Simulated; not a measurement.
# BiRe3Co4B4, PBE: a self-consistent calculation at fixed positions

Program: an electronic-structure code (development build), plane waves with its own PAW datasets. The cell is a crystal's, with a point defect. It was generated, and needn't be a real material.

## Input

Lengths are in Å, energies in eV and positions fractional. Keys for the starting density, mixing and convergence are left out.

```yaml
crystal:
  lattice:
    - [5.884373, 0.23045, -0.217069]
    - [0.131423, 3.477111, -0.026345]
    - [-0.251889, -0.053606, 6.783644]
  atoms:
    - { symbol: Bi, position: [0.02602, 0.210008, 0.146953] }
    - { symbol: Re, position: [0.459163, 0.745867, 0.664687] }
    - { symbol: Re, position: [0.502946, 0.302077, 0.302056] }
    - { symbol: Re, position: [0.979163, 0.749651, 0.864752] }
    - { symbol: Co, position: [0.141832, 0.23635, 0.567902] }
    - { symbol: Co, position: [0.342479, 0.787189, 0.058518] }
    - { symbol: Co, position: [0.622896, 0.244418, 0.946867] }
    - { symbol: Co, position: [0.894783, 0.746822, 0.436395] }
    - { symbol: B, position: [0.728731, 0.207405, 0.585874] }
    - { symbol: B, position: [0.73992, 0.776371, 0.117873] }
    - { symbol: B, position: [0.282875, 0.253843, 0.885242] }
    - { symbol: B, position: [0.219979, 0.74584, 0.375859] }
kpoints:
  mp_grid: { grid: [3, 5, 3], shift: [0.0, 0.5, 0.5] }
magnetization:
  spin_polarized: false
scf:
  occupations: { method: fermi_dirac }
  lower_state_search: "off"
hamiltonian:
  pseudopotentials: { kind: paw }
  xc: pbe
basis:
  ecutwfc: 420
```

## Result

- Free energy: -66122.5731 eV per cell, -5510.2144 eV per atom (its zero depends on the PAW datasets)
- Energy extrapolated to zero smearing: -66122.3818 eV per cell
- Valence electrons: 140
- k-points at the start of the run: 23
- Spin: not polarised

Electrons near each atom are the smooth valence density's integral over a sphere (radii in Å: Bi 1.40, Re 1.40, Co 1.39, B 1.15). The spheres may overlap, only waves up to 11 Å⁻¹ are summed, and the values aren't ionic charges.

| Atom | Electrons |
|---|---|
| Bi 1 | 13.45 |
| Re 2 | 13.52 |
| Re 3 | 13.68 |
| Re 4 | 13.78 |
| Co 5 | 17.11 |
| Co 6 | 17.68 |
| Co 7 | 17.34 |
| Co 8 | 17.15 |
| B 9 | 2.70 |
| B 10 | 2.96 |
| B 11 | 3.04 |
| B 12 | 3.06 |

Long-wave Fourier components of the smooth valence density, as its integral over the cell times exp(-iG·r), in electrons:

| h k l | d, Å | Re | Im |
|---|---|---|---|
| 0 0 1 | 6.769 | 6.07 | -2.21 |
| 1 0 0 | 5.860 | 1.72 | -7.98 |
| 1 0 -1 | 4.600 | -14.9 | 2.06 |
| 1 0 1 | 4.278 | -13.4 | 0.57 |
| 0 1 0 | 3.469 | 4.08 | 0.99 |
| 0 0 2 | 3.385 | 24.5 | -2.79 |
| 0 1 -1 | 3.102 | 9.44 | -1.85 |
| 1 1 0 | 3.090 | 4.84 | 2.86 |
| 0 1 1 | 3.073 | -0.33 | -0.93 |
| 1 0 -2 | 3.028 | 31.6 | -3.40 |
| 2 0 0 | 2.930 | 20.8 | 1.62 |
| 1 -1 0 | 2.890 | 1.71 | -8.15 |
| 1 1 -1 | 2.864 | 22.3 | 4.24 |
| 1 0 2 | 2.842 | -17.5 | 2.45 |

This state isn't known to be the ground state.
